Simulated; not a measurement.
# NH3, a composed functional: a self-consistent calculation at fixed positions

Program: an electronic-structure code (development build), plane waves with its own PAW datasets. The system is an isolated atom, molecule or cluster in a periodic box.

## Input

Lengths are in Å, energies in eV and positions fractional. Keys for the starting density, mixing and convergence are left out.

```yaml
crystal:
  lattice:
    - [8.139707, 0.0, 0.0]
    - [0.0, 8.915808, 0.0]
    - [0.0, 0.0, 8.894658]
  atoms:
    - { symbol: "N", position: [0.469797299, 0.513057746, 0.484329694] }
    - { symbol: H, position: [0.534019197, 0.484306924, 0.580187281] }
    - { symbol: H, position: [0.458749956, 0.418816801, 0.424739404] }
    - { symbol: H, position: [0.541250044, 0.581183199, 0.419812719] }
kpoints:
  mp_grid: { grid: [1, 1, 1], shift: [0, 0, 0] }
magnetization:
  spin_polarized: false
scf:
  occupations: { method: fixed }
hamiltonian:
  pseudopotentials: { kind: paw }
  xc:
    exchange: pbe
    correlation: pbe
    exx: { coeff: 0.367, omega: 0.243 }
basis:
  ecutwfc: 420
```

## Result

- Free energy: -432.6330 eV per cell, -108.1582 eV per atom (its zero depends on the PAW datasets)
- Valence electrons: 8
- k-points at the start of the run: 1
- Spin: not polarised

Electrons near each atom are the smooth valence density's integral over a sphere (radii in Å: N 1.02, H 0.66). The spheres may overlap, only waves up to 11 Å⁻¹ are summed, and the values aren't ionic charges.

| Atom | Electrons |
|---|---|
| N 1 | 5.47 |
| H 2 | 0.94 |
| H 3 | 1.01 |
| H 4 | 0.97 |

Long-wave Fourier components of the smooth valence density, as its integral over the cell times exp(-iG·r), in electrons:

| h k l | d, Å | Re | Im |
|---|---|---|---|
| 0 1 0 | 8.916 | -7.39 | 0.38 |
| 0 0 1 | 8.895 | -7.32 | -0.86 |
| 1 0 0 | 8.140 | -7.30 | -0.88 |
| 0 1 1 | 6.297 | 6.85 | 0.38 |
| 0 1 -1 | 6.297 | 6.71 | -1.10 |
| 1 1 0 | 6.011 | 6.73 | 0.48 |
| 1 -1 0 | 6.011 | 6.78 | 1.16 |
| 1 0 1 | 6.005 | 6.56 | 1.63 |
| 1 0 -1 | 6.005 | 6.83 | 0.06 |
| 1 1 1 | 4.981 | -6.13 | -1.07 |
| 1 1 -1 | 4.981 | -6.26 | 0.14 |
| 1 -1 1 | 4.981 | -6.03 | -1.86 |
| 1 -1 -1 | 4.981 | -6.42 | -0.37 |
| 0 2 0 | 4.458 | 5.86 | -0.64 |

This state isn't known to be the ground state.
